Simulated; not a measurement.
# Ti3Ba3O6, r2SCAN: a self-consistent calculation at fixed positions

Program: an electronic-structure code (development build), plane waves with its own PAW datasets. The cell is a known structure type with other elements put in, at an estimated volume. It was generated, and needn't be a real material.

## Input

Lengths are in Å, energies in eV and positions fractional. Keys for the starting density, mixing and convergence are left out.

```yaml
crystal:
  lattice:
    - [5.98532364, 0.0, 0.0]
    - [-2.99266182, 5.18344357, 0.0]
    - [0.0, 0.0, 6.88567985]
  atoms:
    - { symbol: Ti, position: [0.5, 0.0, 0.3333] }
    - { symbol: Ti, position: [0.0, 0.5, 0.66663] }
    - { symbol: Ti, position: [0.5, 0.5, 0.99997] }
    - { symbol: Ba, position: [0.65, 0.0, 0.8333] }
    - { symbol: Ba, position: [0.0, 0.65, 0.16663] }
    - { symbol: Ba, position: [0.35, 0.35, 0.49997] }
    - { symbol: O, position: [0.41, 0.19, 0.15] }
    - { symbol: O, position: [0.81, 0.22, 0.48333] }
    - { symbol: O, position: [0.78, 0.59, 0.81667] }
    - { symbol: O, position: [0.19, 0.41, 0.85] }
    - { symbol: O, position: [0.22, 0.81, 0.51667] }
    - { symbol: O, position: [0.59, 0.78, 0.18333] }
kpoints:
  mp_grid: { grid: [4, 4, 3], shift: [0.0, 0.0, 0.0] }
magnetization:
  spin_polarized: false
scf:
  occupations: { method: fermi_dirac, width: 0.1 }
  lower_state_search: "off"
hamiltonian:
  pseudopotentials: { kind: paw }
  xc: r2scan
basis:
  ecutwfc: 500
```

## Result

- Free energy: -28829.9941 eV per cell, -2402.4995 eV per atom (its zero depends on the PAW datasets)
- Energy extrapolated to zero smearing: -28829.8250 eV per cell
- Valence electrons: 102
- k-points at the start of the run: 10
- Spin: not polarised

Electrons near each atom are the smooth valence density's integral over a sphere (radii in Å: Ti 1.40, Ba 1.40, O 0.95). The spheres may overlap, only waves up to 11 Å⁻¹ are summed, and the values aren't ionic charges.

| Atom | Electrons |
|---|---|
| Ti 1 | 11.79 |
| Ti 2 | 11.79 |
| Ti 3 | 11.79 |
| Ba 4 | 7.50 |
| Ba 5 | 7.50 |
| Ba 6 | 7.50 |
| O 7 | 5.72 |
| O 8 | 5.72 |
| O 9 | 5.73 |
| O 10 | 5.72 |
| O 11 | 5.72 |
| O 12 | 5.72 |

Long-wave Fourier components of the smooth valence density, as its integral over the cell times exp(-iG·r), in electrons:

| h k l | d, Å | Re | Im |
|---|---|---|---|
| 1 0 0 | 5.183 | -14.2 | 0.00 |
| 1 -1 0 | 5.183 | -14.2 | 0.00 |
| 0 1 0 | 5.183 | -14.2 | 0.00 |
| 1 0 1 | 4.141 | -13.7 | 23.7 |
| 1 0 -1 | 4.141 | -7.18 | -12.4 |
| 1 -1 1 | 4.141 | 14.4 | 0.00 |
| 1 -1 -1 | 4.141 | 27.4 | 0.00 |
| 0 1 1 | 4.141 | -7.18 | -12.4 |
| 0 1 -1 | 4.141 | -13.7 | 23.7 |
| 2 -1 0 | 2.993 | -17.0 | -5.77 |
| 1 1 0 | 2.993 | -17.0 | 5.77 |
| 1 -2 0 | 2.993 | -17.0 | 5.77 |
| 0 1 2 | 2.868 | -0.83 | 1.42 |
| 0 1 -2 | 2.868 | -8.28 | -14.3 |

This state isn't known to be the ground state.
